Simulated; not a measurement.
# Pd2CuHf, RPBE: a self-consistent calculation at fixed positions

Program: an electronic-structure code (development build), plane waves with its own PAW datasets. The cell is a known structure type with other elements put in, then strained and with its atoms displaced. It was generated, and needn't be a real material.

## Input

Lengths are in Å, energies in eV and positions fractional. Keys for the starting density, mixing and convergence are left out.

```yaml
crystal:
  lattice:
    - [-0.022566, 3.21316, 3.187487]
    - [3.13032, 0.014047, 3.150874]
    - [3.158741, 3.204968, -0.014374]
  atoms:
    - { symbol: Pd, position: [0.998799, 0.045485, 0.018857] }
    - { symbol: Pd, position: [0.831077, 0.732075, 0.741198] }
    - { symbol: Cu, position: [0.415591, 0.560702, 0.501624] }
    - { symbol: Hf, position: [0.255427, 0.209503, 0.344221] }
kpoints:
  mp_grid: { grid: [5, 5, 5], shift: [0.0, 0.0, 0.0] }
magnetization:
  spin_polarized: true
  magnetic_field: 198.44
scf:
  occupations: { method: fermi_dirac, width: 0.0283 }
hamiltonian:
  pseudopotentials: { kind: paw }
  xc: rpbe
basis:
  ecutwfc: 420
```

## Result

- Free energy: -36325.0415 eV per cell, -9081.2604 eV per atom (its zero depends on the PAW datasets)
- Energy extrapolated to zero smearing: -36325.0374 eV per cell
- Valence electrons: 81
- k-points at the start of the run: 63
- Spin: collinear
- Total spin moment of the cell: about 0.0 μB

Electrons near each atom are the smooth valence density's integral over a sphere (radii in Å: Pd 1.40, Cu 1.40, Hf 1.40). The spheres may overlap, only waves up to 11 Å⁻¹ are summed, and the values aren't ionic charges. The spin moments are the program's own, from other spheres that don't overlap.

| Atom | Electrons | Spin moment, μB |
|---|---|---|
| Pd 1 | 17.57 | 0.01 |
| Pd 2 | 17.58 | 0.01 |
| Cu 3 | 19.04 | 0.00 |
| Hf 4 | 24.09 | 0.01 |

Long-wave Fourier components of the smooth valence density, as its integral over the cell times exp(-iG·r), in electrons:

| h k l | d, Å | Re | Im |
|---|---|---|---|
| 1 0 0 | 3.696 | 5.70 | -15.7 |
| 0 0 1 | 3.683 | -14.1 | -4.21 |
| 1 1 1 | 3.660 | -0.71 | -1.82 |
| 0 1 0 | 3.639 | 1.57 | -3.42 |
| 1 0 1 | 3.202 | -0.49 | 22.1 |
| 1 1 0 | 3.176 | -2.28 | -0.36 |
| 0 1 1 | 3.155 | -3.92 | -6.56 |
| 2 1 1 | 2.263 | 36.3 | -7.66 |
| 1 0 -1 | 2.257 | 38.3 | 10.1 |
| 1 1 2 | 2.250 | 36.0 | -16.4 |
| 0 1 -1 | 2.247 | 37.8 | 4.82 |
| 1 -1 0 | 2.245 | 36.0 | 3.29 |
| 1 2 1 | 2.221 | 40.3 | -11.9 |
| 2 0 1 | 1.932 | 2.95 | -5.01 |

This state isn't known to be the ground state.
